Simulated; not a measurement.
# Mg2Sm4Si4, PBEsol: a self-consistent calculation at fixed positions

Program: an electronic-structure code (development build), plane waves with its own PAW datasets. The cell is a known structure type with other elements put in, at an estimated volume. It was generated, and needn't be a real material.

## Input

Lengths are in Å, energies in eV and positions fractional. Keys for the starting density, mixing and convergence are left out.

```yaml
crystal:
  lattice:
    - [0.0, 0.0, 4.283256]
    - [0.463761, -9.027076, -2.141628]
    - [5.45015, 0.0, 2.141628]
  atoms:
    - { symbol: Mg, position: [0.856, 0.63, 0.918] }
    - { symbol: Mg, position: [0.144, 0.37, 0.082] }
    - { symbol: Sm, position: [0.824, 0.323, 0.675] }
    - { symbol: Sm, position: [0.176, 0.677, 0.325] }
    - { symbol: Si, position: [0.576, 0.425, 0.273] }
    - { symbol: Si, position: [0.424, 0.575, 0.727] }
    - { symbol: Sm, position: [0.579, 0.889, 0.731] }
    - { symbol: Sm, position: [0.421, 0.111, 0.269] }
    - { symbol: Si, position: [0.873, 0.875, 0.129] }
    - { symbol: Si, position: [0.127, 0.125, 0.871] }
kpoints:
  mp_grid: { grid: [5, 2, 4], shift: [0.5, 0.5, 0.5] }
magnetization:
  spin_polarized: false
scf:
  occupations: { method: methfessel_paxton, width: 0.0133 }
  lower_state_search: "off"
hamiltonian:
  pseudopotentials: { kind: paw }
  xc: pbesol
basis:
  ecutwfc: 420
```

## Result

- Free energy: -38874.6169 eV per cell, -3887.4617 eV per atom (its zero depends on the PAW datasets)
- Energy extrapolated to zero smearing: -38874.6167 eV per cell
- Valence electrons: 100
- k-points at the start of the run: 20
- Spin: not polarised

Electrons near each atom are the smooth valence density's integral over a sphere (radii in Å: Mg 1.40, Sm 1.40, Si 1.40). The spheres may overlap, only waves up to 11 Å⁻¹ are summed, and the values aren't ionic charges.

| Atom | Electrons |
|---|---|
| Mg 1 | 9.45 |
| Mg 2 | 9.45 |
| Sm 3 | 13.78 |
| Sm 4 | 13.78 |
| Si 5 | 3.44 |
| Si 6 | 3.44 |
| Sm 7 | 13.75 |
| Sm 8 | 13.75 |
| Si 9 | 3.34 |
| Si 10 | 3.34 |

Long-wave Fourier components of the smooth valence density, as its integral over the cell times exp(-iG·r), in electrons:

| h k l | d, Å | Re | Im |
|---|---|---|---|
| 0 1 0 | 9.027 | -4.78 | 0.00 |
| 0 0 1 | 5.443 | 3.65 | 0.00 |
| 0 1 1 | 4.771 | -6.12 | 0.00 |
| 0 1 -1 | 4.559 | -2.50 | 0.00 |
| 0 2 0 | 4.513 | -8.59 | 0.00 |
| 1 0 1 | 3.908 | -20.9 | 0.00 |
| 1 -1 0 | 3.908 | -20.9 | 0.00 |
| 1 0 0 | 3.877 | -0.33 | 0.00 |
| 1 -1 1 | 3.877 | -0.33 | 0.00 |
| 0 2 1 | 3.565 | -17.2 | 0.00 |
| 0 2 -1 | 3.390 | 24.3 | 0.00 |
| 1 1 1 | 3.352 | 3.81 | 0.00 |
| 1 -2 0 | 3.352 | 3.81 | 0.00 |
| 1 -2 1 | 3.295 | -19.2 | 0.00 |

This state isn't known to be the ground state.
